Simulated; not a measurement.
# Cu8S16Y8, LDA +U: a self-consistent calculation at fixed positions

Program: an electronic-structure code (development build), plane waves with its own PAW datasets. The cell is a slab in vacuum. It was generated, and needn't be a real material.

## Input

Lengths are in Å, energies in eV and positions fractional. Keys for the starting density, mixing and convergence are left out.

```yaml
crystal:
  lattice:
    - [13.174764, 0.0, 0.0]
    - [0.308107, 7.282879, 0.0]
    - [0.0, 0.0, 23.23282853]
  atoms:
    - { symbol: Cu, position: [0.450594, 0.667918, 0.39260199], spin: 1.0 }
    - { symbol: Cu, position: [0.424849, 0.984313, 0.52465478], spin: -1.0 }
    - { symbol: Cu, position: [0.049937, 0.169179, 0.38564295], spin: 1.0 }
    - { symbol: Cu, position: [0.037137, 0.453436, 0.51939946], spin: -1.0 }
    - { symbol: Cu, position: [0.936704, 0.15456, 0.49096337], spin: 1.0 }
    - { symbol: Cu, position: [0.921138, 0.476372, 0.63413839], spin: -1.0 }
    - { symbol: Cu, position: [0.549996, 0.680352, 0.48893711], spin: 1.0 }
    - { symbol: Cu, position: [0.524308, 0.999327, 0.62569989], spin: -1.0 }
    - { symbol: S, position: [0.463324, 0.41414, 0.44003601] }
    - { symbol: S, position: [0.438471, 0.693815, 0.58214948] }
    - { symbol: S, position: [0.029274, 0.922077, 0.43968798] }
    - { symbol: S, position: [0.008876, 0.207114, 0.58660609] }
    - { symbol: S, position: [0.956809, 0.443156, 0.43533622] }
    - { symbol: S, position: [0.956529, 0.723812, 0.577074] }
    - { symbol: S, position: [0.530124, 0.917623, 0.43163827] }
    - { symbol: S, position: [0.515656, 0.214647, 0.58017782] }
    - { symbol: "Y", position: [0.129731, 0.604603, 0.40477048] }
    - { symbol: "Y", position: [0.127729, 0.903301, 0.54348452] }
    - { symbol: "Y", position: [0.37002, 0.109483, 0.40114243] }
    - { symbol: "Y", position: [0.349871, 0.394766, 0.54906602] }
    - { symbol: "Y", position: [0.633148, 0.227196, 0.4781265] }
    - { symbol: "Y", position: [0.613426, 0.544766, 0.62532638] }
    - { symbol: "Y", position: [0.86235, 0.734275, 0.47154898] }
    - { symbol: "Y", position: [0.849083, 0.043493, 0.61429516] }
    - { symbol: S, position: [0.29443, 0.787704, 0.36586161] }
    - { symbol: S, position: [0.289132, 0.072424, 0.51077821] }
    - { symbol: S, position: [0.217369, 0.282622, 0.36767745] }
    - { symbol: S, position: [0.197363, 0.582065, 0.50824957] }
    - { symbol: S, position: [0.79902, 0.760762, 0.36902951] }
    - { symbol: S, position: [0.77985, 0.08111, 0.5076955] }
    - { symbol: S, position: [0.700853, 0.260294, 0.37400961] }
    - { symbol: S, position: [0.698921, 0.569915, 0.51364468] }
kpoints:
  mp_grid: { grid: [2, 3, 1], shift: [0.5, 0.5, 0.0] }
magnetization:
  spin_polarized: true
scf:
  occupations: { method: fermi_dirac }
hamiltonian:
  pseudopotentials: { kind: paw }
  xc: lda
  hubbard:
    projectors: all-electron-ortho-atomic
    sites: [{ species: Cu, l: d, u_eff: 2.0 }]
efield:
  axis: 3
  dipole_correction: true
basis:
  ecutwfc: 420
```

## Result

- Free energy: -96342.5326 eV per cell, -3010.7041 eV per atom (its zero depends on the PAW datasets)
- Energy extrapolated to zero smearing: -96342.3003 eV per cell
- Valence electrons: 336
- k-points at the start of the run: 3
- Spin: collinear

Electrons near each atom are the smooth valence density's integral over a sphere (radii in Å: Cu 1.40, S 1.32, Y 1.40). The spheres may overlap, only waves up to 11 Å⁻¹ are summed, and the values aren't ionic charges. The spin moments are the program's own, from other spheres that don't overlap.

| Atom | Electrons | Spin moment, μB |
|---|---|---|
| Cu 1 | 18.72 | -0.01 |
| Cu 2 | 19.09 | 0.00 |
| Cu 3 | 18.39 | 0.00 |
| Cu 4 | 18.71 | -0.01 |
| Cu 5 | 18.73 | -0.01 |
| Cu 6 | 18.26 | 0.00 |
| Cu 7 | 18.82 | -0.01 |
| Cu 8 | 18.76 | 0.00 |
| S 9 | 5.45 | -0.01 |
| S 10 | 5.32 | 0.00 |
| S 11 | 5.46 | -0.01 |
| S 12 | 5.39 | 0.00 |
| S 13 | 5.44 | -0.02 |
| S 14 | 5.39 | 0.00 |
| S 15 | 5.45 | -0.02 |
| S 16 | 5.83 | 0.00 |
| Y 17 | 8.88 | 0.00 |
| Y 18 | 8.87 | 0.00 |
| Y 19 | 8.98 | 0.00 |
| Y 20 | 8.94 | 0.00 |
| Y 21 | 9.10 | 0.00 |
| Y 22 | 8.67 | 0.00 |
| Y 23 | 9.03 | 0.00 |
| Y 24 | 8.83 | 0.00 |
| S 25 | 5.29 | -0.01 |
| S 26 | 5.83 | 0.00 |
| S 27 | 5.35 | 0.00 |
| S 28 | 5.50 | 0.00 |
| S 29 | 5.01 | -0.43 |
| S 30 | 5.62 | -0.01 |
| S 31 | 4.97 | -0.55 |
| S 32 | 5.40 | 0.00 |

Long-wave Fourier components of the smooth valence density, as its integral over the cell times exp(-iG·r), in electrons:

| h k l | d, Å | Re | Im |
|---|---|---|---|
| 0 0 1 | 23.233 | -288 | -2.42 |
| 1 0 0 | 13.163 | -2.48 | 0.24 |
| 0 0 2 | 11.616 | 171 | 4.91 |
| 1 0 1 | 11.453 | -23.1 | -1.13 |
| 1 0 -1 | 11.453 | 27.0 | 3.98 |
| 1 0 2 | 8.710 | 31.5 | -0.43 |
| 1 0 -2 | 8.710 | -32.0 | -7.83 |
| 0 0 3 | 7.744 | -48.5 | -6.34 |
| 0 1 0 | 7.283 | 3.59 | -4.70 |
| 0 1 1 | 6.949 | -1.31 | 2.45 |
| 0 1 -1 | 6.949 | -7.10 | 4.53 |
| 1 0 3 | 6.675 | -16.8 | 0.59 |
| 1 0 -3 | 6.675 | 11.6 | 6.09 |
| 2 0 0 | 6.582 | 102 | 22.0 |

This state isn't known to be the ground state.
